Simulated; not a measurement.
# Te6Er3, PBE: a self-consistent calculation at fixed positions

Program: an electronic-structure code (development build), plane waves with its own PAW datasets. The cell is a known structure type with other elements put in, at an estimated volume. It was generated, and needn't be a real material.

## Input

Lengths are in Å, energies in eV and positions fractional. Keys for the starting density, mixing and convergence are left out.

```yaml
crystal:
  lattice:
    - [0.0, 3.83024842, 0.0]
    - [3.26828974, -1.91512421, 7.05012292]
    - [6.86072982, 0.0, -7.05012292]
  atoms:
    - { symbol: Te, position: [0.9944, 0.9888, 0.6913] }
    - { symbol: Te, position: [0.0056, 0.0112, 0.3087] }
    - { symbol: Er, position: [0.6396, 0.2792, 0.2903], spin: 3.0 }
    - { symbol: Er, position: [0.3604, 0.7208, 0.7097], spin: 3.0 }
    - { symbol: Te, position: [0.2972, 0.5944, 0.3765] }
    - { symbol: Te, position: [0.7028, 0.4056, 0.6235] }
    - { symbol: Er, position: [0.0, 0.0, 0.0], spin: 3.0 }
    - { symbol: Te, position: [0.6483, 0.2966, 0.0115] }
    - { symbol: Te, position: [0.3517, 0.7034, 0.9885] }
kpoints:
  mp_grid: { grid: [5, 3, 2], shift: [0.0, 0.5, 0.5] }
magnetization:
  spin_polarized: true
scf:
  occupations: { method: gaussian, width: 0.0682 }
hamiltonian:
  pseudopotentials: { kind: paw }
  xc: pbe
basis:
  ecutwfc: 420
```

## Result

- Free energy: -78147.2771 eV per cell, -8683.0308 eV per atom (its zero depends on the PAW datasets)
- Energy extrapolated to zero smearing: -78147.2694 eV per cell
- Valence electrons: 162
- k-points at the start of the run: 15
- Spin: collinear
- Total spin moment of the cell: about 8.5 μB

Electrons near each atom are the smooth valence density's integral over a sphere (radii in Å: Te 1.40, Er 1.40). The spheres may overlap, only waves up to 11 Å⁻¹ are summed, and the values aren't ionic charges. The spin moments are the program's own, from other spheres that don't overlap.

| Atom | Electrons | Spin moment, μB |
|---|---|---|
| Te 1 | 14.16 | 0.02 |
| Te 2 | 14.16 | 0.02 |
| Er 3 | 20.08 | 2.71 |
| Er 4 | 20.08 | 2.71 |
| Te 5 | 14.08 | 0.02 |
| Te 6 | 14.08 | 0.02 |
| Er 7 | 20.04 | 2.71 |
| Te 8 | 14.17 | 0.04 |
| Te 9 | 14.17 | 0.04 |

Long-wave Fourier components of the smooth valence density, as the integral over the cell of the density times exp(-iG·r), in electrons:

| h k l | d, Å | Re | Im |
|---|---|---|---|
| 0 0 1 | 9.190 | 8.03 | 0.00 |
| 0 1 0 | 7.259 | 9.28 | 0.00 |
| 0 1 -1 | 7.050 | 50.8 | 0.00 |
| 0 1 1 | 4.908 | -9.70 | 0.00 |
| 0 1 -2 | 4.717 | -3.25 | 0.00 |
| 0 0 2 | 4.595 | -6.73 | 0.00 |
| 0 2 -1 | 3.882 | -3.46 | 0.00 |
| 1 0 0 | 3.704 | -2.09 | 0.00 |
| 1 -1 0 | 3.704 | -2.09 | 0.00 |
| 0 2 0 | 3.630 | -2.39 | 0.00 |
| 1 -1 1 | 3.549 | -4.94 | 0.00 |
| 1 0 -1 | 3.549 | -4.94 | 0.00 |
| 0 2 -2 | 3.525 | -9.38 | 0.00 |
| 0 1 2 | 3.376 | 0.39 | 0.00 |

This state isn't known to be the ground state. An open f shell has many self-consistent states, and a run often ends in a higher one.
